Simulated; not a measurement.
# O4Ta4N4, a composed functional: a self-consistent calculation at fixed positions

Program: an electronic-structure code (development build), plane waves with its own PAW datasets. The cell matches entry 1528855 of the Crystallography Open Database, at 1.018 times its volume per atom.

## Input

Lengths are in Å, energies in eV and positions fractional. Keys for the starting density, mixing and convergence are left out.

```yaml
crystal:
  lattice:
    - [6.53281278, 1.95734866, 0.0]
    - [6.53281278, -1.95734866, 0.0]
    - [2.02493955, 0.0, -6.4564385]
  atoms:
    - { symbol: O, position: [0.1347, 0.1347, 0.7891] }
    - { symbol: O, position: [0.8653, 0.8653, 0.2109] }
    - { symbol: O, position: [0.3586, 0.3586, 0.5069] }
    - { symbol: O, position: [0.6414, 0.6414, 0.4931] }
    - { symbol: Ta, position: [0.6024, 0.6024, 0.7937] }
    - { symbol: Ta, position: [0.3976, 0.3976, 0.2063] }
    - { symbol: Ta, position: [0.311, 0.311, 0.8058] }
    - { symbol: Ta, position: [0.689, 0.689, 0.1942] }
    - { symbol: "N", position: [0.7586, 0.7586, 0.8525] }
    - { symbol: "N", position: [0.2414, 0.2414, 0.1475] }
    - { symbol: "N", position: [0.4458, 0.4458, 0.8628] }
    - { symbol: "N", position: [0.5542, 0.5542, 0.1372] }
kpoints:
  mp_grid: { grid: [5, 5, 3], shift: [0.0, 0.0, 0.5] }
magnetization:
  spin_polarized: false
scf:
  occupations: { method: cold, width: 0.0172 }
  lower_state_search: "off"
hamiltonian:
  pseudopotentials: { kind: paw }
  xc: { exchange: { b88: 0.85, slater: 0.15 }, correlation: pbe }
basis:
  ecutwfc: 420
```

## Result

- Free energy: -43455.3820 eV per cell, -3621.2818 eV per atom (its zero depends on the PAW datasets)
- Energy extrapolated to zero smearing: -43455.3820 eV per cell
- Valence electrons: 96
- k-points at the start of the run: 24
- Spin: not polarised

Electrons near each atom are the smooth valence density's integral over a sphere (radii in Å: O 0.95, Ta 1.40, N 1.02). The spheres may overlap, only waves up to 11 Å⁻¹ are summed, and the values aren't ionic charges.

| Atom | Electrons |
|---|---|
| O 1 | 5.78 |
| O 2 | 5.78 |
| O 3 | 5.77 |
| O 4 | 5.77 |
| Ta 5 | 11.72 |
| Ta 6 | 11.72 |
| Ta 7 | 11.74 |
| Ta 8 | 11.74 |
| N 9 | 5.08 |
| N 10 | 5.08 |
| N 11 | 5.11 |
| N 12 | 5.11 |

Long-wave Fourier components of the smooth valence density, as its integral over the cell times exp(-iG·r), in electrons:

| h k l | d, Å | Re | Im |
|---|---|---|---|
| 0 0 1 | 6.456 | 16.4 | 0.00 |
| 1 1 0 | 6.233 | -15.1 | 0.00 |
| 1 1 1 | 5.356 | 8.11 | 0.00 |
| 1 1 -1 | 3.934 | -11.0 | 0.00 |
| 0 1 0 | 3.735 | -25.4 | 0.00 |
| 1 0 0 | 3.735 | -25.4 | 0.00 |
| 0 1 1 | 3.366 | 5.56 | 0.00 |
| 1 0 1 | 3.366 | 5.56 | 0.00 |
| 1 1 2 | 3.298 | 5.15 | 0.00 |
| 0 0 2 | 3.228 | -24.3 | 0.00 |
| 2 2 1 | 3.208 | 22.5 | 0.00 |
| 2 2 0 | 3.117 | -19.5 | 0.00 |
| 0 1 -1 | 3.114 | -8.55 | 0.00 |
| 1 0 -1 | 3.114 | -8.55 | 0.00 |

This state isn't known to be the ground state.
